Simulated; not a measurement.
# Cl6Te2O2Rb2, r2SCAN: a self-consistent calculation at fixed positions

Program: an electronic-structure code (development build), plane waves with its own PAW datasets. The cell is a known structure type with other elements put in, at an estimated volume. It was generated, and needn't be a real material.

## Input

Lengths are in Å, energies in eV and positions fractional. Keys for the starting density, mixing and convergence are left out.

```yaml
crystal:
  lattice:
    - [5.62967, 0.0, 0.0]
    - [0.0, 7.692476, 0.0]
    - [-2.459608, 0.0, 8.504782]
  atoms:
    - { symbol: Cl, position: [0.425, 0.035, 0.372] }
    - { symbol: Cl, position: [0.575, 0.535, 0.628] }
    - { symbol: Te, position: [0.0676, 0.1, 0.1826] }
    - { symbol: Te, position: [0.9324, 0.6, 0.8174] }
    - { symbol: Cl, position: [0.058, 0.82, 0.204] }
    - { symbol: Cl, position: [0.942, 0.32, 0.796] }
    - { symbol: O, position: [0.947, 0.144, 0.39] }
    - { symbol: O, position: [0.053, 0.644, 0.61] }
    - { symbol: Rb, position: [0.631, 0.586, 0.288] }
    - { symbol: Rb, position: [0.369, 0.086, 0.712] }
    - { symbol: Cl, position: [0.682, 0.182, 0.064] }
    - { symbol: Cl, position: [0.318, 0.682, 0.936] }
kpoints:
  mp_grid: { grid: [4, 3, 2], shift: [0.0, 0.0, 0.0] }
magnetization:
  spin_polarized: false
scf:
  occupations: { method: cold, width: 0.0472 }
  lower_state_search: "off"
hamiltonian:
  pseudopotentials: { kind: paw }
  xc: r2scan
basis:
  ecutwfc: 500
```

## Result

- Free energy: -28185.6519 eV per cell, -2348.8043 eV per atom (its zero depends on the PAW datasets)
- Energy extrapolated to zero smearing: -28185.6519 eV per cell
- Valence electrons: 104
- k-points at the start of the run: 12
- Spin: not polarised

Electrons near each atom are the smooth valence density's integral over a sphere (radii in Å: Cl 1.28, Te 1.40, O 0.95, Rb 1.40). The spheres may overlap, only waves up to 11 Å⁻¹ are summed, and the values aren't ionic charges.

| Atom | Electrons |
|---|---|
| Cl 1 | 6.36 |
| Cl 2 | 6.36 |
| Te 3 | 14.39 |
| Te 4 | 14.39 |
| Cl 5 | 6.40 |
| Cl 6 | 6.40 |
| O 7 | 5.45 |
| O 8 | 5.45 |
| Rb 9 | 7.45 |
| Rb 10 | 7.45 |
| Cl 11 | 6.37 |
| Cl 12 | 6.37 |

Long-wave Fourier components of the smooth valence density, as its integral over the cell times exp(-iG·r), in electrons:

| h k l | d, Å | Re | Im |
|---|---|---|---|
| 0 0 1 | 8.505 | 5.40 | 0.00 |
| 0 1 1 | 5.705 | -9.01 | -27.5 |
| 0 1 -1 | 5.705 | 9.01 | 27.5 |
| 1 0 0 | 5.408 | 20.8 | 0.00 |
| 1 0 -1 | 5.275 | 10.3 | 0.00 |
| 1 1 0 | 4.424 | 3.29 | -15.7 |
| 1 -1 0 | 4.424 | -3.29 | -15.7 |
| 1 1 -1 | 4.351 | 15.5 | 26.4 |
| 1 -1 -1 | 4.351 | -15.5 | 26.4 |
| 0 0 2 | 4.252 | -25.1 | 0.00 |
| 1 0 1 | 4.079 | 6.31 | 0.00 |
| 1 0 -2 | 3.912 | -8.91 | 0.00 |
| 0 2 0 | 3.846 | 5.62 | -44.4 |
| 0 1 2 | 3.722 | -3.46 | -6.99 |

This state isn't known to be the ground state.
